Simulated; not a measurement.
# Ga2Ge2Li, r2SCAN with spin-orbit coupling: a self-consistent calculation at fixed positions

Program: an electronic-structure code (development build), plane waves with its own PAW datasets. The cell is a crystal's, with a point defect. It was generated, and needn't be a real material.

## Input

Lengths are in Å, energies in eV and positions fractional. Keys for the starting density, mixing and convergence are left out.

```yaml
crystal:
  lattice:
    - [4.186426, -0.019122, 0.019113]
    - [-2.109773, 3.616386, 1.8e-05]
    - [0.031052, 0.017963, 6.747807]
  atoms:
    - { symbol: Ga, position: [0.363355, 0.672128, 0.051407] }
    - { symbol: Ga, position: [0.660822, 0.331128, 0.560751] }
    - { symbol: Ge, position: [0.342651, 0.664741, 0.458332] }
    - { symbol: Ge, position: [0.685818, 0.334867, 0.95321] }
    - { symbol: Li, position: [0.012708, 0.013231, 0.244591] }
kpoints:
  mp_grid: { grid: [5, 5, 3], shift: [0.0, 0.0, 0.0] }
magnetization:
  noncollinear: true
  spin_orbit: true
scf:
  occupations: { method: gaussian, width: 0.0455 }
hamiltonian:
  pseudopotentials: { kind: paw_fr }
  xc: r2scan
basis:
  ecutwfc: 500
```

## Result

- Free energy: -16381.5900 eV per cell, -3276.3180 eV per atom (its zero depends on the PAW datasets)
- Energy extrapolated to zero smearing: -16381.5883 eV per cell
- Valence electrons: 57
- k-points at the start of the run: 38
- Spin: spinor wavefunctions, with every site's spin moment under 0.01 μB

Electrons near each atom are the smooth valence density's integral over a sphere (radii in Å: Ga 1.40, Ge 1.40, Li 1.40). The spheres may overlap, only waves up to 11 Å⁻¹ are summed, and the values aren't ionic charges.

| Atom | Electrons |
|---|---|
| Ga 1 | 12.17 |
| Ga 2 | 12.10 |
| Ge 3 | 13.05 |
| Ge 4 | 13.02 |
| Li 5 | 2.65 |

Long-wave Fourier components of the smooth valence density, as its integral over the cell times exp(-iG·r), in electrons:

| h k l | d, Å | Re | Im |
|---|---|---|---|
| 0 0 1 | 6.747 | 0.22 | -1.52 |
| 1 -1 0 | 3.635 | -17.4 | 1.60 |
| 0 1 0 | 3.607 | -18.4 | -0.06 |
| 1 0 0 | 3.606 | -19.9 | 1.62 |
| 0 0 2 | 3.374 | 30.2 | -1.73 |
| 1 -1 1 | 3.207 | 10.2 | -3.55 |
| 1 0 1 | 3.195 | -9.80 | 1.36 |
| 1 -1 -1 | 3.193 | -11.0 | 2.53 |
| 0 1 1 | 3.188 | 10.5 | -3.43 |
| 0 1 -1 | 3.174 | -10.0 | 1.14 |
| 1 0 -1 | 3.167 | 10.6 | 4.24 |
| 1 -1 2 | 2.479 | -14.6 | 1.45 |
| 1 0 2 | 2.477 | -15.6 | 2.38 |
| 0 1 2 | 2.470 | -15.1 | 1.28 |

This state isn't known to be the ground state.
